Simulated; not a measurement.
# K4Na2Al2I12, PBE: a self-consistent calculation at fixed positions

Program: an electronic-structure code (development build), plane waves with its own PAW datasets. The cell is a slab in vacuum. It was generated, and needn't be a real material.

## Input

Lengths are in Å, energies in eV and positions fractional. Keys for the starting density, mixing and convergence are left out.

```yaml
crystal:
  lattice:
    - [7.33999, 0.0, 0.0]
    - [3.503934, 6.513864, 0.0]
    - [0.0, 0.0, 27.55433797]
  atoms:
    - { symbol: K, position: [0.480524, 0.450123, 0.41722628] }
    - { symbol: K, position: [0.856946, 0.801502, 0.6361364] }
    - { symbol: K, position: [0.798541, 0.782373, 0.30848137] }
    - { symbol: K, position: [0.159295, 0.133156, 0.52774269] }
    - { symbol: Na, position: [0.830304, 0.784101, 0.47268464] }
    - { symbol: Na, position: [0.218221, 0.113717, 0.69151863] }
    - { symbol: Al, position: [0.144904, 0.124551, 0.36504405] }
    - { symbol: Al, position: [0.525964, 0.455178, 0.58323706] }
    - { symbol: I, position: [0.429594, 0.982054, 0.41254786] }
    - { symbol: I, position: [0.822697, 0.316002, 0.63127379] }
    - { symbol: I, position: [0.286468, 0.277012, 0.31346596] }
    - { symbol: I, position: [0.649251, 0.621021, 0.53678109] }
    - { symbol: I, position: [0.837183, 0.280008, 0.31722835] }
    - { symbol: I, position: [0.219164, 0.612156, 0.53267406] }
    - { symbol: I, position: [0.017064, 0.972776, 0.41519201] }
    - { symbol: I, position: [0.38714, 0.304292, 0.62965947] }
    - { symbol: I, position: [0.992351, 0.422864, 0.41274433] }
    - { symbol: I, position: [0.390868, 0.746288, 0.6323601] }
    - { symbol: I, position: [0.291206, 0.823955, 0.31408484] }
    - { symbol: I, position: [0.664122, 0.158696, 0.5331898] }
kpoints:
  mp_grid: { grid: [3, 3, 1], shift: [0.0, 0.5, 0.0] }
magnetization:
  spin_polarized: false
scf:
  occupations: { method: fermi_dirac }
  lower_state_search: "off"
hamiltonian:
  pseudopotentials: { kind: paw }
  xc: pbe
efield:
  axis: 3
  dipole_correction: true
basis:
  ecutwfc: 420
```

## Result

- Free energy: -100357.7677 eV per cell, -5017.8884 eV per atom (its zero depends on the PAW datasets)
- Energy extrapolated to zero smearing: -100357.7118 eV per cell
- Valence electrons: 264
- k-points at the start of the run: 5
- Spin: not polarised

Electrons near each atom are the smooth valence density's integral over a sphere (radii in Å: K 1.40, Na 1.40, Al 1.40, I 1.40). The spheres may overlap, only waves up to 11 Å⁻¹ are summed, and the values aren't ionic charges.

| Atom | Electrons |
|---|---|
| K 1 | 7.81 |
| K 2 | 7.80 |
| K 3 | 7.79 |
| K 4 | 7.81 |
| Na 5 | 8.40 |
| Na 6 | 8.26 |
| Al 7 | 3.82 |
| Al 8 | 3.88 |
| I 9 | 15.40 |
| I 10 | 15.35 |
| I 11 | 15.31 |
| I 12 | 15.43 |
| I 13 | 15.30 |
| I 14 | 15.32 |
| I 15 | 15.42 |
| I 16 | 15.41 |
| I 17 | 15.36 |
| I 18 | 15.36 |
| I 19 | 15.29 |
| I 20 | 15.35 |

Long-wave Fourier components of the smooth valence density, as its integral over the cell times exp(-iG·r), in electrons:

| h k l | d, Å | Re | Im |
|---|---|---|---|
| 0 0 1 | 27.554 | -189 | -23.2 |
| 0 0 2 | 13.777 | 38.1 | 9.12 |
| 0 0 3 | 9.185 | 56.6 | 24.2 |
| 0 0 4 | 6.889 | -44.7 | -28.3 |
| 0 1 0 | 6.514 | 1.27 | -17.2 |
| 1 0 0 | 6.464 | -4.90 | -15.6 |
| 0 1 1 | 6.339 | 1.04 | -6.72 |
| 0 1 -1 | 6.339 | 4.76 | 19.1 |
| 1 1 0 | 6.325 | 9.84 | -23.5 |
| 1 0 1 | 6.293 | -1.98 | -15.3 |
| 1 0 -1 | 6.293 | 12.0 | 22.5 |
| 1 1 1 | 6.164 | -17.1 | 18.3 |
| 1 1 -1 | 6.164 | -0.22 | 1.21 |
| 0 1 2 | 5.889 | -7.49 | 37.4 |

This state isn't known to be the ground state.
